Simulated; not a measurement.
# S8Ba4Cd2Ge2, a composed functional: a self-consistent calculation at fixed positions

Program: an electronic-structure code (development build), plane waves with its own PAW datasets. The cell is a known structure type with other elements put in, at an estimated volume. It was generated, and needn't be a real material.

## Input

Lengths are in Å, energies in eV and positions fractional. Keys for the starting density, mixing and convergence are left out.

```yaml
crystal:
  lattice:
    - [8.338805, 0.0, 0.0]
    - [0.0, 7.106197, 0.0]
    - [0.0, 0.0, 6.82867]
  atoms:
    - { symbol: S, position: [0.226, 0.344, 0.359] }
    - { symbol: S, position: [0.274, 0.656, 0.859] }
    - { symbol: S, position: [0.774, 0.344, 0.359] }
    - { symbol: S, position: [0.726, 0.656, 0.859] }
    - { symbol: S, position: [0.0, 0.199, 0.838] }
    - { symbol: S, position: [0.5, 0.801, 0.338] }
    - { symbol: Ba, position: [0.252, 0.324, 0.0] }
    - { symbol: Ba, position: [0.248, 0.676, 0.5] }
    - { symbol: Ba, position: [0.748, 0.324, 0.0] }
    - { symbol: Ba, position: [0.752, 0.676, 0.5] }
    - { symbol: S, position: [0.0, 0.851, 0.394] }
    - { symbol: S, position: [0.5, 0.149, 0.894] }
    - { symbol: Cd, position: [0.0, 0.848, 0.995] }
    - { symbol: Cd, position: [0.5, 0.152, 0.495] }
    - { symbol: Ge, position: [0.0, 0.179, 0.49] }
    - { symbol: Ge, position: [0.5, 0.821, 0.99] }
kpoints:
  mp_grid: { grid: [2, 3, 3], shift: [0.5, 0.5, 0.0] }
magnetization:
  spin_polarized: false
scf:
  occupations: { method: fermi_dirac }
  lower_state_search: "off"
hamiltonian:
  pseudopotentials: { kind: paw }
  xc:
    exchange: { pbe: { weight: 1.0, kappa: 0.6, mu: 0.1742 } }
    correlation: lda
total_charge: -1
basis:
  ecutwfc: 420
```

## Result

- Free energy: -56267.3596 eV per cell, -3516.7100 eV per atom (its zero depends on the PAW datasets)
- Energy extrapolated to zero smearing: -56267.2530 eV per cell
- Valence electrons: 157
- k-points at the start of the run: 4
- Spin: not polarised

Electrons near each atom are the smooth valence density's integral over a sphere (radii in Å: S 1.32, Ba 1.40, Cd 1.40, Ge 1.40). The spheres may overlap, only waves up to 11 Å⁻¹ are summed, and the values aren't ionic charges.

| Atom | Electrons |
|---|---|
| S 1 | 5.66 |
| S 2 | 5.66 |
| S 3 | 5.66 |
| S 4 | 5.66 |
| S 5 | 5.64 |
| S 6 | 5.64 |
| Ba 7 | 7.88 |
| Ba 8 | 7.88 |
| Ba 9 | 7.88 |
| Ba 10 | 7.88 |
| S 11 | 5.65 |
| S 12 | 5.65 |
| Cd 13 | 18.64 |
| Cd 14 | 18.64 |
| Ge 15 | 12.99 |
| Ge 16 | 12.99 |

Long-wave Fourier components of the smooth valence density, as its integral over the cell times exp(-iG·r), in electrons:

| h k l | d, Å | Re | Im |
|---|---|---|---|
| 0 1 0 | 7.106 | 15.7 | 0.00 |
| 1 1 0 | 5.409 | 0.00 | 3.02 |
| 1 -1 0 | 5.409 | 0.00 | -3.02 |
| 1 0 1 | 5.283 | 5.81 | -0.43 |
| 1 0 -1 | 5.283 | 5.81 | 0.43 |
| 0 1 1 | 4.924 | -1.99 | 24.9 |
| 0 1 -1 | 4.924 | 1.99 | 24.9 |
| 1 1 1 | 4.240 | 7.37 | 0.24 |
| 1 1 -1 | 4.240 | 7.37 | -0.24 |
| 1 -1 1 | 4.240 | 7.37 | 0.24 |
| 1 -1 -1 | 4.240 | 7.37 | -0.24 |
| 2 0 0 | 4.169 | 32.5 | 0.00 |
| 2 1 0 | 3.596 | 48.9 | 0.00 |
| 2 -1 0 | 3.596 | 48.9 | 0.00 |

This state isn't known to be the ground state.
